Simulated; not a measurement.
# Cu4Bi4S8, r2SCAN: a self-consistent calculation at fixed positions

Program: an electronic-structure code (development build), plane waves with its own PAW datasets. The cell matches entry 9009502 of the Crystallography Open Database, at 1.041 times its volume per atom.

## Input

Lengths are in Å, energies in eV and positions fractional. Keys for the starting density, mixing and convergence are left out.

```yaml
crystal:
  lattice:
    - [6.22468858, 0.0, 0.0]
    - [0.0, 3.97231482, 0.0]
    - [0.0, 0.0, 14.72121161]
  atoms:
    - { symbol: Cu, position: [0.746, 0.75, 0.1721] }
    - { symbol: Cu, position: [0.754, 0.25, 0.6721] }
    - { symbol: Cu, position: [0.246, 0.75, 0.3279] }
    - { symbol: Cu, position: [0.254, 0.25, 0.8279] }
    - { symbol: Bi, position: [0.2318, 0.25, 0.0638] }
    - { symbol: Bi, position: [0.2682, 0.75, 0.5638] }
    - { symbol: Bi, position: [0.7318, 0.25, 0.4362] }
    - { symbol: Bi, position: [0.7682, 0.75, 0.9362] }
    - { symbol: S, position: [0.647, 0.25, 0.102] }
    - { symbol: S, position: [0.853, 0.75, 0.602] }
    - { symbol: S, position: [0.147, 0.25, 0.398] }
    - { symbol: S, position: [0.353, 0.75, 0.898] }
    - { symbol: S, position: [0.129, 0.75, 0.182] }
    - { symbol: S, position: [0.371, 0.25, 0.682] }
    - { symbol: S, position: [0.629, 0.75, 0.318] }
    - { symbol: S, position: [0.871, 0.25, 0.818] }
kpoints:
  mp_grid: { grid: [3, 5, 2], shift: [0.5, 0.0, 0.0] }
magnetization:
  spin_polarized: false
scf:
  occupations: { method: gaussian, width: 0.0155 }
  lower_state_search: "off"
hamiltonian:
  pseudopotentials: { kind: paw }
  xc: r2scan
basis:
  ecutwfc: 500
```

## Result

- Free energy: -83421.1901 eV per cell, -5213.8244 eV per atom (its zero depends on the PAW datasets)
- Energy extrapolated to zero smearing: -83421.1901 eV per cell
- Valence electrons: 184
- k-points at the start of the run: 12
- Spin: not polarised

Electrons near each atom are the smooth valence density's integral over a sphere (radii in Å: Cu 1.40, Bi 1.40, S 1.32). The spheres may overlap, only waves up to 11 Å⁻¹ are summed, and the values aren't ionic charges.

| Atom | Electrons |
|---|---|
| Cu 1 | 18.68 |
| Cu 2 | 18.68 |
| Cu 3 | 18.68 |
| Cu 4 | 18.68 |
| Bi 5 | 12.65 |
| Bi 6 | 12.65 |
| Bi 7 | 12.65 |
| Bi 8 | 12.65 |
| S 9 | 5.34 |
| S 10 | 5.34 |
| S 11 | 5.34 |
| S 12 | 5.34 |
| S 13 | 5.34 |
| S 14 | 5.34 |
| S 15 | 5.34 |
| S 16 | 5.34 |

Long-wave Fourier components of the smooth valence density, as its integral over the cell times exp(-iG·r), in electrons:

| h k l | d, Å | Re | Im |
|---|---|---|---|
| 0 0 2 | 7.361 | -11.7 | 0.00 |
| 1 0 1 | 5.733 | 0.36 | 0.00 |
| 1 0 -1 | 5.733 | 0.36 | 0.00 |
| 1 0 2 | 4.753 | 28.2 | 0.00 |
| 1 0 -2 | 4.753 | -28.2 | 0.00 |
| 1 0 3 | 3.854 | -3.37 | 0.00 |
| 1 0 -3 | 3.854 | -3.37 | 0.00 |
| 0 1 1 | 3.835 | 45.8 | 0.00 |
| 0 1 -1 | 3.835 | -45.8 | 0.00 |
| 0 0 4 | 3.680 | -38.5 | 0.00 |
| 1 1 1 | 3.265 | -48.3 | 0.00 |
| 1 1 -1 | 3.265 | -48.3 | 0.00 |
| 1 -1 1 | 3.265 | 48.3 | 0.00 |
| 1 -1 -1 | 3.265 | 48.3 | 0.00 |

This state isn't known to be the ground state.
